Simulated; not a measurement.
# La2Fe2As2O2, BLYP: a self-consistent calculation at fixed positions

Program: an electronic-structure code (development build), plane waves with its own PAW datasets. The cell matches entry 4107570 of the Crystallography Open Database, at 0.975 times its volume per atom.

## Input

Lengths are in Å, energies in eV and positions fractional. Keys for the starting density, mixing and convergence are left out.

```yaml
crystal:
  lattice:
    - [4.001405, 0.0, 0.0]
    - [0.0, 4.001405, 0.0]
    - [0.0, 0.0, 8.667415]
  atoms:
    - { symbol: La, position: [0.25, 0.25, 0.14154] }
    - { symbol: La, position: [0.75, 0.75, 0.85846] }
    - { symbol: Fe, position: [0.75, 0.25, 0.5] }
    - { symbol: Fe, position: [0.25, 0.75, 0.5] }
    - { symbol: As, position: [0.25, 0.25, 0.6512] }
    - { symbol: As, position: [0.75, 0.75, 0.3488] }
    - { symbol: O, position: [0.75, 0.25, 0.0] }
    - { symbol: O, position: [0.25, 0.75, 0.0] }
kpoints:
  mp_grid: { grid: [5, 5, 2], shift: [0.0, 0.0, 0.0] }
magnetization:
  spin_polarized: false
scf:
  occupations: { method: fermi_dirac, width: 0.1032 }
  lower_state_search: "off"
hamiltonian:
  pseudopotentials: { kind: paw }
  xc: blyp
basis:
  ecutwfc: 420
```

## Result

- Free energy: -32396.1316 eV per cell, -4049.5165 eV per atom (its zero depends on the PAW datasets)
- Energy extrapolated to zero smearing: -32396.0561 eV per cell
- Valence electrons: 96
- k-points at the start of the run: 12
- Spin: not polarised

Electrons near each atom are the smooth valence density's integral over a sphere (radii in Å: La 1.40, Fe 1.40, As 1.40, O 0.95). The spheres may overlap, only waves up to 11 Å⁻¹ are summed, and the values aren't ionic charges.

| Atom | Electrons |
|---|---|
| La 1 | 8.34 |
| La 2 | 8.34 |
| Fe 3 | 15.86 |
| Fe 4 | 15.86 |
| As 5 | 14.39 |
| As 6 | 14.39 |
| O 7 | 5.76 |
| O 8 | 5.76 |

Long-wave Fourier components of the smooth valence density, as its integral over the cell times exp(-iG·r), in electrons:

| h k l | d, Å | Re | Im |
|---|---|---|---|
| 0 0 1 | 8.667 | -23.4 | 0.00 |
| 0 0 2 | 4.334 | 27.1 | 0.00 |
| 0 1 1 | 3.633 | 10.1 | 0.00 |
| 0 1 -1 | 3.633 | -10.1 | 0.00 |
| 1 0 1 | 3.633 | 10.1 | 0.00 |
| 1 0 -1 | 3.633 | -10.1 | 0.00 |
| 0 1 2 | 2.940 | -26.5 | 0.00 |
| 0 1 -2 | 2.940 | 26.5 | 0.00 |
| 1 0 2 | 2.940 | -26.5 | 0.00 |
| 1 0 -2 | 2.940 | 26.5 | 0.00 |
| 0 0 3 | 2.889 | -1.35 | 0.00 |
| 1 1 0 | 2.829 | 4.24 | 0.00 |
| 1 -1 0 | 2.829 | -4.24 | 0.00 |
| 1 1 1 | 2.690 | -6.32 | 0.00 |

This state isn't known to be the ground state.
